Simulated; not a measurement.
# Cu2S8Mg2La4, r2SCAN: a self-consistent calculation at fixed positions

Program: an electronic-structure code (development build), plane waves with its own PAW datasets. The cell is a known structure type with other elements put in, at an estimated volume. It was generated, and needn't be a real material.

## Input

Lengths are in Å, energies in eV and positions fractional. Keys for the starting density, mixing and convergence are left out.

```yaml
crystal:
  lattice:
    - [3.998174, 0.0, 0.0]
    - [1.999087, -6.933698, 0.0]
    - [0.0, 0.0, -13.718144]
  atoms:
    - { symbol: Cu, position: [0.83478, 0.33044, 0.75] }
    - { symbol: Cu, position: [0.16522, 0.66956, 0.25] }
    - { symbol: S, position: [0.26027, 0.47946, 0.3878] }
    - { symbol: S, position: [0.73973, 0.52054, 0.8878] }
    - { symbol: S, position: [0.73973, 0.52054, 0.6122] }
    - { symbol: S, position: [0.26027, 0.47946, 0.1122] }
    - { symbol: S, position: [0.42193, 0.15614, 0.75] }
    - { symbol: S, position: [0.57807, 0.84386, 0.25] }
    - { symbol: Mg, position: [0.1056, 0.7888, 0.75] }
    - { symbol: Mg, position: [0.8944, 0.2112, 0.25] }
    - { symbol: La, position: [0.36548, 0.26904, 0.93932] }
    - { symbol: La, position: [0.63452, 0.73096, 0.43932] }
    - { symbol: La, position: [0.63452, 0.73096, 0.06068] }
    - { symbol: La, position: [0.36548, 0.26904, 0.56068] }
    - { symbol: S, position: [0.0, 0.0, 0.0] }
    - { symbol: S, position: [0.0, 0.0, 0.5] }
kpoints:
  mp_grid: { grid: [5, 3, 2], shift: [0.0, 0.5, 0.5] }
magnetization:
  spin_polarized: false
scf:
  occupations: { method: fermi_dirac }
  lower_state_search: "off"
hamiltonian:
  pseudopotentials: { kind: paw }
  xc: r2scan
total_charge: -1
basis:
  ecutwfc: 500
```

## Result

- Free energy: -49435.2469 eV per cell, -3089.7029 eV per atom (its zero depends on the PAW datasets)
- Energy extrapolated to zero smearing: -49435.1496 eV per cell
- Valence electrons: 151
- k-points at the start of the run: 8
- Spin: not polarised

Electrons near each atom are the smooth valence density's integral over a sphere (radii in Å: Cu 1.40, S 1.32, Mg 1.40, La 1.40). The spheres may overlap, only waves up to 11 Å⁻¹ are summed, and the values aren't ionic charges.

| Atom | Electrons |
|---|---|
| Cu 1 | 18.82 |
| Cu 2 | 18.82 |
| S 3 | 5.53 |
| S 4 | 5.53 |
| S 5 | 5.53 |
| S 6 | 5.53 |
| S 7 | 5.53 |
| S 8 | 5.53 |
| Mg 9 | 8.61 |
| Mg 10 | 8.61 |
| La 11 | 8.34 |
| La 12 | 8.34 |
| La 13 | 8.34 |
| La 14 | 8.34 |
| S 15 | 5.46 |
| S 16 | 5.46 |

Long-wave Fourier components of the smooth valence density, as its integral over the cell times exp(-iG·r), in electrons:

| h k l | d, Å | Re | Im |
|---|---|---|---|
| 0 1 0 | 6.934 | -21.6 | 0.00 |
| 0 0 2 | 6.859 | -25.3 | 0.00 |
| 0 1 1 | 6.188 | 32.7 | 0.00 |
| 0 1 -1 | 6.188 | -32.7 | 0.00 |
| 0 1 2 | 4.876 | 11.0 | 0.00 |
| 0 1 -2 | 4.876 | 11.0 | 0.00 |
| 1 0 0 | 3.842 | 13.3 | 0.00 |
| 1 1 0 | 3.842 | 13.3 | 0.00 |
| 0 1 3 | 3.817 | -0.23 | 0.00 |
| 0 1 -3 | 3.817 | 0.23 | 0.00 |
| 1 0 1 | 3.699 | -17.7 | 0.00 |
| 1 0 -1 | 3.699 | 17.7 | 0.00 |
| 1 1 1 | 3.699 | 17.7 | 0.00 |
| 1 1 -1 | 3.699 | -17.7 | 0.00 |

This state isn't known to be the ground state.
